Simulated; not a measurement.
# Se4Hg3, r2SCAN: a self-consistent calculation at fixed positions

Program: an electronic-structure code (development build), plane waves with its own PAW datasets. The cell is a known structure type with other elements put in, at an estimated volume. It was generated, and needn't be a real material.

## Input

Lengths are in Å, energies in eV and positions fractional. Keys for the starting density, mixing and convergence are left out.

```yaml
crystal:
  lattice:
    - [0.0, 3.800631, 0.0]
    - [7.211991, -1.900315, 0.0]
    - [3.105806, 0.0, -6.095496]
  atoms:
    - { symbol: Se, position: [0.107, 0.214, 0.555] }
    - { symbol: Se, position: [0.893, 0.786, 0.445] }
    - { symbol: Hg, position: [0.0, 0.0, 0.0] }
    - { symbol: Se, position: [0.637, 0.274, 0.031] }
    - { symbol: Se, position: [0.363, 0.726, 0.969] }
    - { symbol: Hg, position: [0.253, 0.506, 0.7] }
    - { symbol: Hg, position: [0.747, 0.494, 0.3] }
kpoints:
  mp_grid: { grid: [5, 3, 3], shift: [0.0, 0.5, 0.0] }
magnetization:
  spin_polarized: false
scf:
  occupations: { method: fermi_dirac }
  lower_state_search: "off"
hamiltonian:
  pseudopotentials: { kind: paw }
  xc: r2scan
basis:
  ecutwfc: 500
```

## Result

- Free energy: -63395.0106 eV per cell, -9056.4301 eV per atom (its zero depends on the PAW datasets)
- Energy extrapolated to zero smearing: -63394.9159 eV per cell
- Valence electrons: 124
- k-points at the start of the run: 23
- Spin: not polarised

Electrons near each atom are the smooth valence density's integral over a sphere (radii in Å: Se 1.40, Hg 1.40). The spheres may overlap, only waves up to 11 Å⁻¹ are summed, and the values aren't ionic charges.

| Atom | Electrons |
|---|---|
| Se 1 | 14.93 |
| Se 2 | 14.93 |
| Hg 3 | 18.55 |
| Se 4 | 14.89 |
| Se 5 | 14.89 |
| Hg 6 | 18.56 |
| Hg 7 | 18.56 |

Long-wave Fourier components of the smooth valence density, as its integral over the cell times exp(-iG·r), in electrons:

| h k l | d, Å | Re | Im |
|---|---|---|---|
| 0 1 0 | 6.426 | -15.6 | 0.00 |
| 0 0 1 | 6.096 | 7.83 | 0.00 |
| 0 1 1 | 5.981 | 20.7 | 0.00 |
| 0 1 -1 | 3.668 | 12.1 | 0.00 |
| 1 0 0 | 3.645 | 16.9 | 0.00 |
| 1 -1 0 | 3.645 | 16.9 | 0.00 |
| 0 2 1 | 3.594 | 10.2 | 0.00 |
| 0 1 2 | 3.420 | 14.0 | 0.00 |
| 1 0 1 | 3.322 | 15.8 | 0.00 |
| 1 -1 -1 | 3.322 | 15.8 | 0.00 |
| 0 2 0 | 3.213 | -2.62 | 0.00 |
| 0 0 2 | 3.048 | 29.4 | 0.00 |
| 0 2 2 | 2.991 | -46.5 | 0.00 |
| 1 0 -1 | 2.965 | -48.3 | 0.00 |

This state isn't known to be the ground state.
